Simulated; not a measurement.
# Li2S2O6F2, PBE: a self-consistent calculation at fixed positions

Program: an electronic-structure code (development build), plane waves with its own PAW datasets. The cell is a slab in vacuum. It was generated, and needn't be a real material.

## Input

Lengths are in Å, energies in eV and positions fractional. Keys for the starting density, mixing and convergence are left out.

```yaml
crystal:
  lattice:
    - [4.987081, 0.0, 0.0]
    - [-0.000652, 5.732146, 0.0]
    - [0.0, 0.0, 22.49430359]
  atoms:
    - { symbol: Li, position: [0.015228, 0.218086, 0.42445021] }
    - { symbol: Li, position: [0.007574, 0.874155, 0.52007418] }
    - { symbol: S, position: [0.737521, 0.372378, 0.54267853] }
    - { symbol: S, position: [0.26935, 0.717531, 0.39618331] }
    - { symbol: O, position: [0.780426, 0.592562, 0.52946254] }
    - { symbol: O, position: [0.211661, 0.874444, 0.58950179] }
    - { symbol: O, position: [0.230267, 0.480612, 0.41665748] }
    - { symbol: O, position: [0.773612, 0.313066, 0.60381669] }
    - { symbol: F, position: [0.421428, 0.353173, 0.54130326] }
    - { symbol: F, position: [0.589881, 0.735353, 0.40125822] }
    - { symbol: O, position: [0.817867, 0.189912, 0.50651345] }
    - { symbol: O, position: [0.171644, 0.898335, 0.43665311] }
kpoints:
  mp_grid: { grid: [4, 3, 1], shift: [0.0, 0.0, 0.0] }
magnetization:
  spin_polarized: false
scf:
  occupations: { method: fermi_dirac }
hamiltonian:
  pseudopotentials: { kind: paw }
  xc: pbe
basis:
  ecutwfc: 420
```

## Result

- Free energy: -7227.5583 eV per cell, -602.2965 eV per atom (its zero depends on the PAW datasets)
- Energy extrapolated to zero smearing: -7227.3481 eV per cell
- Valence electrons: 68
- k-points at the start of the run: 7
- Spin: not polarised

Electrons near each atom are the smooth valence density's integral over a sphere (radii in Å: Li 1.40, S 1.32, O 0.95, F 0.96). The spheres may overlap, only waves up to 11 Å⁻¹ are summed, and the values aren't ionic charges.

| Atom | Electrons |
|---|---|
| Li 1 | 3.09 |
| Li 2 | 3.37 |
| S 3 | 11.45 |
| S 4 | 8.56 |
| O 5 | 6.18 |
| O 6 | 5.17 |
| O 7 | 5.97 |
| O 8 | 5.91 |
| F 9 | 6.83 |
| F 10 | 6.79 |
| O 11 | 6.09 |
| O 12 | 5.95 |

Long-wave Fourier components of the smooth valence density, as its integral over the cell times exp(-iG·r), in electrons:

| h k l | d, Å | Re | Im |
|---|---|---|---|
| 0 0 1 | 22.494 | -60.6 | -2.23 |
| 0 0 2 | 11.247 | 41.2 | 2.74 |
| 0 0 3 | 7.498 | -17.0 | -0.73 |
| 0 1 0 | 5.732 | -8.28 | 1.29 |
| 0 0 4 | 5.624 | -3.84 | -3.40 |
| 0 1 1 | 5.555 | 16.5 | 0.24 |
| 0 1 -1 | 5.555 | -1.62 | -0.02 |
| 0 1 2 | 5.107 | -19.6 | -3.14 |
| 0 1 -2 | 5.107 | 9.29 | -4.06 |
| 1 0 0 | 4.987 | 1.33 | 0.10 |
| 1 0 1 | 4.869 | -8.81 | 0.26 |
| 1 0 -1 | 4.869 | 5.44 | -2.31 |
| 1 0 2 | 4.559 | 14.5 | 2.08 |
| 1 0 -2 | 4.559 | -9.41 | 4.88 |

This state isn't known to be the ground state.
